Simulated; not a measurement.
# Ba2O6PbW, PBE: a self-consistent calculation at fixed positions

Program: an electronic-structure code (development build), plane waves with its own PAW datasets. The cell is a known structure type with other elements put in, then strained and with its atoms displaced. It was generated, and needn't be a real material.

## Input

Lengths are in Å, energies in eV and positions fractional. Keys for the starting density, mixing and convergence are left out.

```yaml
crystal:
  lattice:
    - [0.014229, 4.347728, 4.398345]
    - [4.347571, 0.05136, 4.361214]
    - [4.278588, 4.241614, 0.120342]
  atoms:
    - { symbol: Ba, position: [0.223228, 0.242677, 0.314836] }
    - { symbol: Ba, position: [0.705261, 0.740741, 0.793387] }
    - { symbol: O, position: [0.764431, 0.212458, 0.288809] }
    - { symbol: O, position: [0.269698, 0.793317, 0.230887] }
    - { symbol: O, position: [0.31848, 0.690538, 0.718707] }
    - { symbol: O, position: [0.759751, 0.232656, 0.722886] }
    - { symbol: O, position: [0.302528, 0.181334, 0.737632] }
    - { symbol: O, position: [0.724264, 0.770609, 0.263728] }
    - { symbol: Pb, position: [0.950111, 0.01806, 0.009174] }
    - { symbol: W, position: [0.504137, 0.450221, 0.535129] }
kpoints:
  mp_grid: { grid: [4, 4, 4], shift: [0.5, 0.5, 0.5] }
magnetization:
  spin_polarized: false
scf:
  occupations: { method: fermi_dirac, width: 0.0529 }
  lower_state_search: "off"
hamiltonian:
  pseudopotentials: { kind: paw }
  xc: pbe
basis:
  ecutwfc: 420
```

## Result

- Free energy: -37598.3760 eV per cell, -3759.8376 eV per atom (its zero depends on the PAW datasets)
- Energy extrapolated to zero smearing: -37598.3712 eV per cell
- Valence electrons: 84
- k-points at the start of the run: 32
- Spin: not polarised

Electrons near each atom are the smooth valence density's integral over a sphere (radii in Å: Ba 1.40, O 0.95, Pb 1.40, W 1.40). The spheres may overlap, only waves up to 11 Å⁻¹ are summed, and the values aren't ionic charges.

| Atom | Electrons |
|---|---|
| Ba 1 | 7.37 |
| Ba 2 | 7.38 |
| O 3 | 5.69 |
| O 4 | 5.55 |
| O 5 | 5.70 |
| O 6 | 5.79 |
| O 7 | 5.65 |
| O 8 | 5.64 |
| Pb 9 | 12.44 |
| W 10 | 12.76 |

Long-wave Fourier components of the smooth valence density, as its integral over the cell times exp(-iG·r), in electrons:

| h k l | d, Å | Re | Im |
|---|---|---|---|
| 1 1 1 | 5.033 | -0.95 | 0.77 |
| 1 0 0 | 5.012 | -5.85 | 4.14 |
| 0 1 0 | 4.954 | 5.02 | -4.19 |
| 0 0 1 | 4.849 | -3.92 | 1.78 |
| 1 1 0 | 4.317 | 18.3 | -0.49 |
| 0 1 1 | 4.305 | 19.2 | 1.75 |
| 1 0 1 | 4.267 | 17.9 | -3.04 |
| 2 1 1 | 3.092 | 12.3 | 3.93 |
| 1 2 1 | 3.079 | 13.0 | -2.72 |
| 1 -1 0 | 3.051 | 12.0 | 4.93 |
| 1 0 -1 | 3.019 | 12.1 | 8.30 |
| 1 1 2 | 3.010 | 12.4 | -3.53 |
| 0 1 -1 | 2.980 | 10.7 | 9.30 |
| 2 2 1 | 2.638 | -5.60 | 0.40 |

This state isn't known to be the ground state.
